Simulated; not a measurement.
# S16Mo12Yb2, PBE: a self-consistent calculation at fixed positions

Program: an electronic-structure code (development build), plane waves with its own PAW datasets. The cell is a crystal's, with a point defect. It was generated, and needn't be a real material.

## Input

Lengths are in Å, energies in eV and positions fractional. Keys for the starting density, mixing and convergence are left out.

```yaml
crystal:
  lattice:
    - [6.460627, -0.04368, -0.067294]
    - [0.026903, 6.502799, -0.043509]
    - [0.005646, 0.054066, 13.020931]
  atoms:
    - { symbol: S, position: [0.238961, 0.218156, 0.117235] }
    - { symbol: S, position: [0.234471, 0.233036, 0.625505] }
    - { symbol: S, position: [0.761239, 0.750402, 0.379169] }
    - { symbol: S, position: [0.731394, 0.756223, 0.87652] }
    - { symbol: S, position: [0.372231, 0.126839, 0.374876] }
    - { symbol: S, position: [0.406865, 0.143651, 0.876208] }
    - { symbol: S, position: [0.743652, 0.380125, 0.062108] }
    - { symbol: S, position: [0.747189, 0.377085, 0.563025] }
    - { symbol: S, position: [0.129623, 0.749383, 0.188337] }
    - { symbol: S, position: [0.120512, 0.740895, 0.686244] }
    - { symbol: S, position: [0.609595, 0.873018, 0.122675] }
    - { symbol: S, position: [0.609742, 0.861676, 0.628195] }
    - { symbol: S, position: [0.269003, 0.626872, 0.435618] }
    - { symbol: S, position: [0.254746, 0.61299, 0.939352] }
    - { symbol: S, position: [0.875731, 0.244354, 0.316803] }
    - { symbol: S, position: [0.880246, 0.268793, 0.812958] }
    - { symbol: Mo, position: [0.21528, 0.41969, 0.276003] }
    - { symbol: Mo, position: [0.202465, 0.414169, 0.788369] }
    - { symbol: Mo, position: [0.560916, 0.231507, 0.209408] }
    - { symbol: Yb, position: [0.559299, 0.235353, 0.70408] }
    - { symbol: Mo, position: [0.413348, 0.556686, 0.109021] }
    - { symbol: Mo, position: [0.420345, 0.556178, 0.609] }
    - { symbol: Mo, position: [0.77129, 0.590072, 0.22495] }
    - { symbol: Mo, position: [0.78504, 0.575818, 0.718116] }
    - { symbol: Mo, position: [0.429386, 0.767985, 0.292325] }
    - { symbol: Mo, position: [0.457357, 0.790528, 0.795287] }
    - { symbol: Mo, position: [0.59433, 0.445986, 0.389766] }
    - { symbol: Mo, position: [0.595812, 0.448844, 0.884303] }
    - { symbol: Mo, position: [0.011207, 0.00876, 0.998285] }
    - { symbol: Yb, position: [0.021789, 0.986326, 0.501617] }
kpoints:
  mp_grid: { grid: [3, 3, 2], shift: [0.0, 0.0, 0.5] }
magnetization:
  spin_polarized: false
scf:
  occupations: { method: fermi_dirac }
  lower_state_search: "off"
hamiltonian:
  pseudopotentials: { kind: paw }
  xc: pbe
basis:
  ecutwfc: 420
```

## Result

- Free energy: -101510.7505 eV per cell, -3383.6917 eV per atom (its zero depends on the PAW datasets)
- Energy extrapolated to zero smearing: -101510.3548 eV per cell
- Valence electrons: 312
- k-points at the start of the run: 9
- Spin: not polarised

Electrons near each atom are the smooth valence density's integral over a sphere (radii in Å: S 1.32, Mo 1.40, Yb 1.40). The spheres may overlap, only waves up to 11 Å⁻¹ are summed, and the values aren't ionic charges.

| Atom | Electrons |
|---|---|
| S 1 | 5.53 |
| S 2 | 5.66 |
| S 3 | 5.77 |
| S 4 | 6.02 |
| S 5 | 5.46 |
| S 6 | 5.57 |
| S 7 | 5.47 |
| S 8 | 5.62 |
| S 9 | 5.54 |
| S 10 | 5.48 |
| S 11 | 5.44 |
| S 12 | 5.59 |
| S 13 | 5.61 |
| S 14 | 5.51 |
| S 15 | 5.50 |
| S 16 | 5.70 |
| Mo 17 | 12.91 |
| Mo 18 | 12.95 |
| Mo 19 | 12.93 |
| Yb 20 | 22.94 |
| Mo 21 | 12.98 |
| Mo 22 | 12.99 |
| Mo 23 | 13.02 |
| Mo 24 | 13.12 |
| Mo 25 | 13.08 |
| Mo 26 | 13.15 |
| Mo 27 | 13.08 |
| Mo 28 | 13.27 |
| Mo 29 | 12.07 |
| Yb 30 | 21.96 |

Long-wave Fourier components of the smooth valence density, as the integral over the cell of the density times exp(-iG·r), in electrons:

| h k l | d, Å | Re | Im |
|---|---|---|---|
| 0 0 1 | 13.020 | -12.6 | 10.0 |
| 0 0 2 | 6.510 | -51.4 | -3.91 |
| 0 1 0 | 6.503 | -46.7 | -8.30 |
| 1 0 0 | 6.461 | -53.0 | 2.12 |
| 0 1 -1 | 5.824 | -20.3 | -0.76 |
| 0 1 1 | 5.812 | 1.81 | 0.38 |
| 1 0 -1 | 5.811 | -0.87 | 7.81 |
| 1 0 1 | 5.764 | -13.8 | -8.00 |
| 1 0 -2 | 4.609 | 47.7 | -12.8 |
| 0 1 -2 | 4.607 | 49.0 | 11.2 |
| 0 1 2 | 4.595 | 38.0 | 6.95 |
| 1 -1 0 | 4.589 | 37.2 | -13.5 |
| 1 1 0 | 4.577 | 45.3 | 0.78 |
| 1 0 2 | 4.563 | 47.6 | -2.75 |

This state isn't known to be the ground state.
